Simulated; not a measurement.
# Cu2F4, r2SCAN: a self-consistent calculation at fixed positions

Program: an electronic-structure code (development build), plane waves with its own PAW datasets. The cell is a known structure type with other elements put in, at an estimated volume. It was generated, and needn't be a real material.

## Input

Lengths are in Å, energies in eV and positions fractional. Keys for the starting density, mixing and convergence are left out.

```yaml
crystal:
  lattice:
    - [4.71827561, 0.0, 0.0]
    - [0.0, 4.71827561, 0.0]
    - [0.0, 0.0, 3.10156638]
  atoms:
    - { symbol: Cu, position: [0.0, 0.0, 0.0], spin: 1.0 }
    - { symbol: Cu, position: [0.5, 0.5, 0.5], spin: 1.0 }
    - { symbol: F, position: [0.304, 0.304, 0.0] }
    - { symbol: F, position: [0.696, 0.696, 0.0] }
    - { symbol: F, position: [0.804, 0.196, 0.5] }
    - { symbol: F, position: [0.196, 0.804, 0.5] }
kpoints:
  mp_grid: { grid: [4, 4, 6], shift: [0.0, 0.0, 0.0] }
magnetization:
  spin_polarized: true
scf:
  occupations: { method: fermi_dirac }
hamiltonian:
  pseudopotentials: { kind: paw }
  xc: r2scan
basis:
  ecutwfc: 500
```

## Result

- Free energy: -16500.5608 eV per cell, -2750.0935 eV per atom (its zero depends on the PAW datasets)
- Energy extrapolated to zero smearing: -16500.5150 eV per cell
- Valence electrons: 66
- k-points at the start of the run: 24
- Spin: collinear
- Total spin moment of the cell: about 2.0 μB

Electrons near each atom are the smooth valence density's integral over a sphere (radii in Å: Cu 1.40, F 0.96). The spheres may overlap, only waves up to 11 Å⁻¹ are summed, and the values aren't ionic charges. The spin moments are the program's own, from other spheres that don't overlap.

| Atom | Electrons | Spin moment, μB |
|---|---|---|
| Cu 1 | 18.65 | 0.77 |
| Cu 2 | 18.65 | 0.77 |
| F 3 | 6.74 | 0.12 |
| F 4 | 6.74 | 0.12 |
| F 5 | 6.74 | 0.12 |
| F 6 | 6.74 | 0.12 |

Long-wave Fourier components of the smooth valence density, as its integral over the cell times exp(-iG·r), in electrons:

| h k l | d, Å | Re | Im |
|---|---|---|---|
| 1 1 0 | 3.336 | 32.5 | 0.00 |
| 1 -1 0 | 3.336 | 32.5 | 0.00 |
| 0 1 1 | 2.592 | 20.2 | 0.00 |
| 0 1 -1 | 2.592 | 20.2 | 0.00 |
| 1 0 1 | 2.592 | 20.2 | 0.00 |
| 1 0 -1 | 2.592 | 20.2 | 0.00 |
| 0 2 0 | 2.359 | 11.0 | 0.00 |
| 2 0 0 | 2.359 | 11.0 | 0.00 |
| 1 1 1 | 2.272 | -16.1 | 0.00 |
| 1 1 -1 | 2.272 | -16.1 | 0.00 |
| 1 -1 1 | 2.272 | 16.1 | 0.00 |
| 1 -1 -1 | 2.272 | 16.1 | 0.00 |
| 1 2 0 | 2.110 | 10.0 | 0.00 |
| 1 -2 0 | 2.110 | -10.0 | 0.00 |

This state isn't known to be the ground state.
